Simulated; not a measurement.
# IrTm, a composed functional +U: a self-consistent calculation at fixed positions

Program: an electronic-structure code (development build), plane waves with its own PAW datasets. The cell is a known structure type with other elements put in, at an estimated volume. It was generated, and needn't be a real material.

## Input

Lengths are in Å, energies in eV and positions fractional. Keys for the starting density, mixing and convergence are left out.

```yaml
crystal:
  lattice:
    - [3.258949, 0.0, 0.0]
    - [0.0, 3.258949, 0.0]
    - [0.0, 0.0, 3.258949]
  atoms:
    - { symbol: Ir, position: [0.5, 0.5, 0.5] }
    - { symbol: Tm, position: [0.0, 0.0, 0.0] }
kpoints:
  mp_grid: { grid: [6, 6, 6], shift: [0.0, 0.0, 0.0] }
magnetization:
  spin_polarized: false
scf:
  occupations: { method: fermi_dirac }
hamiltonian:
  pseudopotentials: { kind: paw }
  xc: { exchange: b88, correlation: lda }
  hubbard:
    projectors: all-electron-ortho-atomic
    sites:
      - { species: Ir, l: d, u_eff: 2.9 }
      - { species: Tm, l: f, u_eff: 3.1 }
basis:
  ecutwfc: 420
```

## Result

- Free energy: -25086.7326 eV per cell, -12543.3663 eV per atom (its zero depends on the PAW datasets)
- Energy extrapolated to zero smearing: -25086.6750 eV per cell
- Valence electrons: 40
- k-points at the start of the run: 20
- Spin: not polarised

Electrons near each atom are the smooth valence density's integral over a sphere (radii in Å: Ir 1.40, Tm 1.40). The spheres may overlap, only waves up to 11 Å⁻¹ are summed, and the values aren't ionic charges.

| Atom | Electrons |
|---|---|
| Ir 1 | 16.26 |
| Tm 2 | 21.22 |

Eigenvalues of the Hubbard occupation matrices (for one spin):

- Ir 1 5d: 0.73 0.73 0.89 0.89 0.89
- Tm 2 4f: 0.32 0.99 0.99 0.99 1.00 1.00 1.00

Long-wave Fourier components of the smooth valence density, as its integral over the cell times exp(-iG·r), in electrons:

| h k l | d, Å | Re | Im |
|---|---|---|---|
| 0 0 1 | 3.259 | 5.66 | 0.00 |
| 0 1 0 | 3.259 | 5.66 | 0.00 |
| 1 0 0 | 3.259 | 5.66 | 0.00 |
| 0 1 1 | 2.304 | 20.5 | 0.00 |
| 0 1 -1 | 2.304 | 20.5 | 0.00 |
| 1 0 1 | 2.304 | 20.5 | 0.00 |
| 1 0 -1 | 2.304 | 20.5 | 0.00 |
| 1 1 0 | 2.304 | 20.5 | 0.00 |
| 1 -1 0 | 2.304 | 20.5 | 0.00 |
| 1 1 1 | 1.882 | 5.87 | 0.00 |
| 1 1 -1 | 1.882 | 5.87 | 0.00 |
| 1 -1 1 | 1.882 | 5.87 | 0.00 |
| 1 -1 -1 | 1.882 | 5.87 | 0.00 |
| 0 0 2 | 1.629 | 12.8 | 0.00 |

This state isn't known to be the ground state.
